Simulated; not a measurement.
# Ru2N2, PBE: a self-consistent calculation at fixed positions

Program: an electronic-structure code (development build), plane waves with its own PAW datasets. The cell is a known structure type with other elements put in, then strained and with its atoms displaced. It was generated, and needn't be a real material.

## Input

Lengths are in Å, energies in eV and positions fractional. Keys for the starting density, mixing and convergence are left out.

```yaml
crystal:
  lattice:
    - [1.570102, 2.722138, -0.013569]
    - [-1.531882, 2.700072, 0.010924]
    - [-0.039995, -0.002494, 5.122033]
  atoms:
    - { symbol: Ru, position: [0.281356, 0.342097, 0.005802] }
    - { symbol: Ru, position: [0.670515, 0.650211, 0.500383] }
    - { symbol: "N", position: [0.393279, 0.291373, 0.378667] }
    - { symbol: "N", position: [0.669001, 0.687504, 0.899523] }
kpoints:
  mp_grid: { grid: [7, 7, 4], shift: [0.5, 0.5, 0.5] }
magnetization:
  spin_polarized: false
scf:
  occupations: { method: fermi_dirac }
  lower_state_search: "off"
hamiltonian:
  pseudopotentials: { kind: paw }
  xc: pbe
basis:
  ecutwfc: 420
```

## Result

- Free energy: -12522.6057 eV per cell, -3130.6514 eV per atom (its zero depends on the PAW datasets)
- Energy extrapolated to zero smearing: -12522.5705 eV per cell
- Valence electrons: 42
- k-points at the start of the run: 98
- Spin: not polarised

Electrons near each atom are the smooth valence density's integral over a sphere (radii in Å: Ru 1.40, N 1.02). The spheres may overlap, only waves up to 11 Å⁻¹ are summed, and the values aren't ionic charges.

| Atom | Electrons |
|---|---|
| Ru 1 | 16.33 |
| Ru 2 | 16.04 |
| N 3 | 5.33 |
| N 4 | 5.36 |

Long-wave Fourier components of the smooth valence density, as its integral over the cell times exp(-iG·r), in electrons:

| h k l | d, Å | Re | Im |
|---|---|---|---|
| 0 0 1 | 5.122 | 0.34 | -0.89 |
| 1 1 0 | 2.711 | -13.1 | -1.40 |
| 1 0 0 | 2.709 | -9.79 | -0.18 |
| 0 1 0 | 2.676 | -11.7 | -0.34 |
| 0 0 2 | 2.561 | 17.4 | 5.06 |
| 1 0 -1 | 2.409 | 5.48 | -11.7 |
| 1 1 -1 | 2.397 | -5.85 | 8.67 |
| 1 1 1 | 2.395 | 0.44 | 8.58 |
| 0 1 1 | 2.385 | -3.52 | -8.53 |
| 1 0 1 | 2.381 | -0.22 | -10.2 |
| 0 1 -1 | 2.359 | 3.43 | -8.43 |
| 1 0 -2 | 1.874 | -3.06 | 2.05 |
| 0 1 2 | 1.862 | -6.22 | -0.52 |
| 1 1 -2 | 1.862 | -6.16 | 0.03 |

This state isn't known to be the ground state.
